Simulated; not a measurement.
# F6WHf, PBE with spin-orbit coupling: a self-consistent calculation at fixed positions

Program: an electronic-structure code (development build), plane waves with its own PAW datasets. The cell is a known structure type with other elements put in, then strained and with its atoms displaced. It was generated, and needn't be a real material.

## Input

Lengths are in Å, energies in eV and positions fractional. Keys for the starting density, mixing and convergence are left out.

```yaml
crystal:
  lattice:
    - [-0.001869, 3.957601, 3.952287]
    - [3.94773, 1.4e-05, 3.950404]
    - [3.948736, 3.956724, -0.000992]
  atoms:
    - { symbol: F, position: [0.238919, 0.244002, 0.756679] }
    - { symbol: F, position: [0.754499, 0.755154, 0.246026] }
    - { symbol: F, position: [0.757491, 0.246095, 0.234834] }
    - { symbol: F, position: [0.2465, 0.755018, 0.755486] }
    - { symbol: F, position: [0.237087, 0.759872, 0.245433] }
    - { symbol: F, position: [0.759336, 0.231156, 0.763048] }
    - { symbol: W, position: [0.501151, 0.499631, 0.496624] }
    - { symbol: Hf, position: [0.993306, 0.007576, 0.004228] }
kpoints:
  mp_grid: { grid: [4, 4, 4], shift: [0.0, 0.0, 0.0] }
magnetization:
  noncollinear: true
  spin_orbit: true
scf:
  occupations: { method: fermi_dirac }
hamiltonian:
  pseudopotentials: { kind: paw_fr }
  xc: pbe
basis:
  ecutwfc: 420
```

## Result

- Free energy: -31001.7831 eV per cell, -3875.2229 eV per atom (its zero depends on the PAW datasets)
- Energy extrapolated to zero smearing: -31001.7008 eV per cell
- Valence electrons: 82
- k-points at the start of the run: 36
- Spin: spinor wavefunctions, with every site's spin moment under 0.01 μB

Electrons near each atom are the smooth valence density's integral over a sphere (radii in Å: F 0.96, W 1.40, Hf 1.40). The spheres may overlap, only waves up to 11 Å⁻¹ are summed, and the values aren't ionic charges.

| Atom | Electrons |
|---|---|
| F 1 | 6.84 |
| F 2 | 6.83 |
| F 3 | 6.87 |
| F 4 | 6.81 |
| F 5 | 6.83 |
| F 6 | 6.84 |
| W 7 | 12.84 |
| Hf 8 | 25.41 |

Long-wave Fourier components of the smooth valence density, as its integral over the cell times exp(-iG·r), in electrons:

| h k l | d, Å | Re | Im |
|---|---|---|---|
| 1 0 0 | 4.566 | 12.8 | 0.96 |
| 0 0 1 | 4.565 | 12.8 | -0.75 |
| 1 1 1 | 4.563 | 12.7 | -0.79 |
| 0 1 0 | 4.563 | 12.8 | -0.97 |
| 1 0 1 | 3.957 | 41.7 | 0.99 |
| 1 1 0 | 3.952 | 41.7 | -0.15 |
| 0 1 1 | 3.949 | 41.6 | -1.63 |
| 2 1 1 | 2.797 | 13.1 | -0.38 |
| 0 1 -1 | 2.796 | 13.1 | -1.53 |
| 1 -1 0 | 2.796 | 13.0 | 1.89 |
| 1 1 2 | 2.795 | 13.0 | -0.97 |
| 1 0 -1 | 2.794 | 13.0 | 1.49 |
| 1 2 1 | 2.792 | 12.9 | -1.07 |
| 2 0 1 | 2.386 | 7.93 | 0.84 |

A later search on this cell and these settings reached a state 36 meV per atom lower, so the state above isn't the ground state.
